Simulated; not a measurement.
# Bi2YIO3, a composed functional: a self-consistent calculation at fixed positions

Program: an electronic-structure code (development build), plane waves with its own PAW datasets. The cell is a crystal's, with a point defect. It was generated, and needn't be a real material.

## Input

Lengths are in Å, energies in eV and positions fractional. Keys for the starting density, mixing and convergence are left out.

```yaml
crystal:
  lattice:
    - [3.823863, -0.025575, 0.015907]
    - [-0.025575, 3.884104, 0.019126]
    - [0.038982, 0.046872, 9.393518]
  atoms:
    - { symbol: Bi, position: [0.501979, 0.489795, 0.742541] }
    - { symbol: Bi, position: [0.504752, 0.498071, 0.258974] }
    - { symbol: "Y", position: [0.002759, 9.8e-05, 0.998443] }
    - { symbol: I, position: [0.000245, 0.004847, 0.497775] }
    - { symbol: O, position: [0.984783, 0.493261, 0.857602] }
    - { symbol: O, position: [0.494503, 0.009459, 0.143395] }
    - { symbol: O, position: [0.990899, 0.509255, 0.138182] }
kpoints:
  mp_grid: { grid: [5, 5, 2], shift: [0.0, 0.0, 0.0] }
magnetization:
  spin_polarized: false
scf:
  occupations: { method: fermi_dirac }
  lower_state_search: "off"
hamiltonian:
  pseudopotentials: { kind: paw }
  xc: { exchange: { rpbe: 0.17, b88: 0.83 }, correlation: lyp }
basis:
  ecutwfc: 420
```

## Result

- Free energy: -37941.1125 eV per cell, -5420.1589 eV per atom (its zero depends on the PAW datasets)
- Energy extrapolated to zero smearing: -37941.0964 eV per cell
- Valence electrons: 76
- k-points at the start of the run: 26
- Spin: not polarised

Electrons near each atom are the smooth valence density's integral over a sphere (radii in Å: Bi 1.40, Y 1.40, I 1.40, O 0.95). The spheres may overlap, only waves up to 11 Å⁻¹ are summed, and the values aren't ionic charges.

| Atom | Electrons |
|---|---|
| Bi 1 | 12.83 |
| Bi 2 | 12.79 |
| Y 3 | 8.91 |
| I 4 | 15.17 |
| O 5 | 5.73 |
| O 6 | 5.74 |
| O 7 | 5.75 |

Long-wave Fourier components of the smooth valence density, as its integral over the cell times exp(-iG·r), in electrons:

| h k l | d, Å | Re | Im |
|---|---|---|---|
| 0 0 1 | 9.393 | 3.57 | -4.56 |
| 0 0 2 | 4.697 | -4.16 | -4.60 |
| 0 1 0 | 3.884 | -5.68 | -1.35 |
| 1 0 0 | 3.824 | 4.30 | 0.86 |
| 0 1 1 | 3.602 | -6.94 | -3.79 |
| 0 1 -1 | 3.576 | -8.19 | 4.27 |
| 1 0 1 | 3.552 | -1.21 | 3.86 |
| 1 0 -1 | 3.531 | -0.97 | -3.32 |
| 0 0 3 | 3.131 | -14.9 | -2.75 |
| 0 1 2 | 3.008 | 31.9 | -3.83 |
| 0 1 -2 | 2.978 | 31.2 | 4.45 |
| 1 0 2 | 2.977 | 30.0 | 3.98 |
| 1 0 -2 | 2.953 | 30.4 | -4.95 |
| 1 -1 0 | 2.743 | 15.4 | -1.77 |

This state isn't known to be the ground state.
